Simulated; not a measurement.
# Bi4Zn4, PBE: a self-consistent calculation at fixed positions

Program: an electronic-structure code (development build), plane waves with its own PAW datasets. The cell is a slab in vacuum. It was generated, and needn't be a real material.

## Input

Lengths are in Å, energies in eV and positions fractional. Keys for the starting density, mixing and convergence are left out.

```yaml
crystal:
  lattice:
    - [8.859109, 0.0, 0.0]
    - [-1.336978, -4.365399, 0.0]
    - [0.0, 0.0, 15.089882]
  atoms:
    - { symbol: Bi, position: [0.330836, 0.466775, 0.062726] }
    - { symbol: Bi, position: [0.089484, 0.907023, 0.302466] }
    - { symbol: Bi, position: [0.857422, 0.692367, 0.015114] }
    - { symbol: Bi, position: [0.614596, 0.13646, 0.258509] }
    - { symbol: Zn, position: [0.794329, 0.741657, 0.201366] }
    - { symbol: Zn, position: [0.57064, 0.174844, 0.440795] }
    - { symbol: Zn, position: [0.331403, 0.995926, 0.155029] }
    - { symbol: Zn, position: [0.088752, 0.469308, 0.402364] }
kpoints:
  mp_grid: { grid: [2, 4, 1], shift: [0.5, 0.5, 0.0] }
magnetization:
  spin_polarized: false
scf:
  occupations: { method: fermi_dirac }
  lower_state_search: "off"
hamiltonian:
  pseudopotentials: { kind: paw }
  xc: pbe
basis:
  ecutwfc: 420
```

## Result

- Free energy: -62856.2669 eV per cell, -7857.0334 eV per atom (its zero depends on the PAW datasets)
- Energy extrapolated to zero smearing: -62856.1292 eV per cell
- Valence electrons: 108
- k-points at the start of the run: 4
- Spin: not polarised

Electrons near each atom are the smooth valence density's integral over a sphere (radii in Å: Bi 1.40, Zn 1.40). The spheres may overlap, only waves up to 11 Å⁻¹ are summed, and the values aren't ionic charges.

| Atom | Electrons |
|---|---|
| Bi 1 | 12.77 |
| Bi 2 | 12.85 |
| Bi 3 | 12.62 |
| Bi 4 | 12.76 |
| Zn 5 | 11.02 |
| Zn 6 | 10.85 |
| Zn 7 | 11.15 |
| Zn 8 | 11.01 |

Long-wave Fourier components of the smooth valence density, as its integral over the cell times exp(-iG·r), in electrons:

| h k l | d, Å | Re | Im |
|---|---|---|---|
| 0 0 1 | 15.090 | 12.1 | -67.3 |
| 1 0 0 | 8.471 | 0.12 | 0.31 |
| 0 0 2 | 7.545 | -2.83 | -1.08 |
| 1 0 1 | 7.386 | -2.29 | 0.34 |
| 1 0 -1 | 7.386 | -0.46 | -1.26 |
| 1 0 2 | 5.634 | -3.42 | 8.73 |
| 1 0 -2 | 5.634 | 2.89 | -17.8 |
| 0 0 3 | 5.030 | 7.01 | -11.3 |
| 1 -1 0 | 4.447 | -4.37 | -23.7 |
| 0 1 0 | 4.365 | 5.97 | 5.13 |
| 1 0 3 | 4.325 | 0.37 | 0.90 |
| 1 0 -3 | 4.325 | 38.3 | -4.11 |
| 1 -1 1 | 4.265 | 7.12 | 1.35 |
| 1 -1 -1 | 4.265 | 40.6 | -9.34 |

This state isn't known to be the ground state.
